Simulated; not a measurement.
# Ba2PdO3, LC-ωPBE: a self-consistent calculation at fixed positions

Program: an electronic-structure code (development build), plane waves with its own PAW datasets. The cell is strained, with displaced atoms. It was generated, and needn't be a real material.

## Input

Lengths are in Å, energies in eV and positions fractional. Keys for the starting density, mixing and convergence are left out.

```yaml
crystal:
  lattice:
    - [0.025404, 0.001612, 3.90799]
    - [0.013243, -4.202259, -0.001714]
    - [6.799839, 2.078682, -1.908985]
  atoms:
    - { symbol: Ba, position: [0.354545, 0.359156, 0.710625], spin: 0.0 }
    - { symbol: Ba, position: [0.649375, 0.629992, 0.288786], spin: 0.0 }
    - { symbol: Pd, position: [0.99948, 0.001692, 0.995148], spin: 1.0 }
    - { symbol: O, position: [0.982998, 0.488252, 0.990141], spin: 0.0 }
    - { symbol: O, position: [0.15945, 0.113863, 0.308728], spin: 0.0 }
    - { symbol: O, position: [0.829198, 0.863817, 0.69186], spin: 0.0 }
kpoints:
  mp_grid: { grid: [3, 3, 2], shift: [0, 0, 0] }
magnetization:
  spin_polarized: true
scf:
  occupations: { method: cold, width: 0.2674 }
hamiltonian:
  pseudopotentials: { kind: paw }
  xc: lc_wpbe
basis:
  ecutwfc: 420
```

## Result

The hybrid ran on the mesh above. Its free energy and density were then corrected to a 5×5×3 mesh, by adding the change that a PBE run showed between the two meshes.

- Free energy: -20574.3763 eV per cell, -3429.0627 eV per atom (its zero depends on the PAW datasets)
- Valence electrons: 56
- k-points at the start of the run: 10
- Spin: collinear, with every site's spin moment under 0.01 μB

Electrons near each atom are the smooth valence density's integral over a sphere (radii in Å: Ba 1.40, Pd 1.40, O 0.95). The spheres may overlap, only waves up to 11 Å⁻¹ are summed, and the values aren't ionic charges.

| Atom | Electrons |
|---|---|
| Ba 1 | 7.36 |
| Ba 2 | 7.34 |
| Pd 3 | 17.31 |
| O 4 | 5.66 |
| O 5 | 5.60 |
| O 6 | 5.62 |

Long-wave Fourier components of the smooth valence density, as its integral over the cell times exp(-iG·r), in electrons:

| h k l | d, Å | Re | Im |
|---|---|---|---|
| 0 0 1 | 6.819 | 14.1 | 0.86 |
| 0 1 0 | 4.023 | 9.16 | -0.27 |
| 0 1 -1 | 4.009 | 6.86 | -0.49 |
| 1 0 0 | 3.769 | 17.9 | 0.83 |
| 1 0 -1 | 3.744 | 18.7 | 0.21 |
| 0 0 2 | 3.409 | 2.49 | 1.36 |
| 0 1 1 | 3.095 | 5.12 | -0.76 |
| 0 1 -2 | 3.076 | 4.59 | -1.10 |
| 1 0 1 | 2.982 | 13.1 | 0.77 |
| 1 0 -2 | 2.945 | 13.1 | -1.16 |
| 1 -1 0 | 2.863 | 21.5 | -0.58 |
| 1 1 -1 | 2.860 | 21.7 | 0.13 |
| 1 1 0 | 2.651 | 3.06 | -1.08 |
| 1 -1 1 | 2.645 | -0.35 | 0.30 |

This state isn't known to be the ground state.
